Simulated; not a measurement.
# Au2Br6Rb2, HSE06: a self-consistent calculation at fixed positions

Program: an electronic-structure code (development build), plane waves with its own PAW datasets. The cell is a known structure type with other elements put in, at an estimated volume. It was generated, and needn't be a real material.

## Input

Lengths are in Å, energies in eV and positions fractional. Keys for the starting density, mixing and convergence are left out.

```yaml
crystal:
  lattice:
    - [0.0, 7.860184, 0.0]
    - [7.860184, 0.0, 0.0]
    - [3.930092, 3.930092, -5.727535]
  atoms:
    - { symbol: Au, position: [0.0, 0.0, 0.0] }
    - { symbol: Au, position: [0.5, 0.5, 0.0] }
    - { symbol: Br, position: [0.222, 0.222, 0.0] }
    - { symbol: Br, position: [0.222, 0.778, 0.0] }
    - { symbol: Br, position: [0.778, 0.778, 0.0] }
    - { symbol: Br, position: [0.778, 0.222, 0.0] }
    - { symbol: Br, position: [0.7122, 0.7122, 0.5756] }
    - { symbol: Br, position: [0.2878, 0.2878, 0.4244] }
    - { symbol: Rb, position: [0.75, 0.25, 0.5] }
    - { symbol: Rb, position: [0.25, 0.75, 0.5] }
kpoints:
  mp_grid: { grid: [2, 2, 2], shift: [0, 0, 0] }
magnetization:
  spin_polarized: false
scf:
  occupations: { method: gaussian, width: 0.0196 }
hamiltonian:
  pseudopotentials: { kind: paw }
  xc: hse06
basis:
  ecutwfc: 420
```

## Result

The hybrid ran on the mesh above. Its free energy and density were then corrected to a 3×3×3 mesh, by adding the change that a PBE run showed between the two meshes.

- Free energy: -49563.2116 eV per cell, -4956.3212 eV per atom (its zero depends on the PAW datasets)
- Valence electrons: 98
- k-points at the start of the run: 4
- Spin: not polarised

Electrons near each atom are the smooth valence density's integral over a sphere (radii in Å: Au 1.40, Br 1.40, Rb 1.40). The spheres may overlap, only waves up to 11 Å⁻¹ are summed, and the values aren't ionic charges.

| Atom | Electrons |
|---|---|
| Au 1 | 17.90 |
| Au 2 | 17.83 |
| Br 3 | 6.09 |
| Br 4 | 6.09 |
| Br 5 | 6.09 |
| Br 6 | 6.09 |
| Br 7 | 6.15 |
| Br 8 | 6.15 |
| Rb 9 | 7.42 |
| Rb 10 | 7.42 |

Long-wave Fourier components of the smooth valence density, as the integral over the cell of the density times exp(-iG·r), in electrons:

| h k l | d, Å | Re | Im |
|---|---|---|---|
| 0 1 0 | 6.481 | 1.24 | 0.00 |
| 0 1 1 | 6.481 | 1.24 | 0.00 |
| 1 0 0 | 6.481 | 1.24 | 0.00 |
| 1 0 1 | 6.481 | 1.24 | 0.00 |
| 0 0 1 | 5.728 | 31.2 | 0.00 |
| 1 1 1 | 5.558 | 30.5 | 0.00 |
| 1 -1 0 | 5.558 | 30.5 | 0.00 |
| 1 1 0 | 3.989 | 32.2 | 0.00 |
| 1 1 2 | 3.989 | 32.2 | 0.00 |
| 1 -1 1 | 3.989 | 32.2 | 0.00 |
| 1 -1 -1 | 3.989 | 32.2 | 0.00 |
| 0 2 1 | 3.930 | 31.7 | 0.00 |
| 2 0 1 | 3.930 | 31.7 | 0.00 |
| 0 1 2 | 3.434 | 7.08 | 0.00 |

This state isn't known to be the ground state.
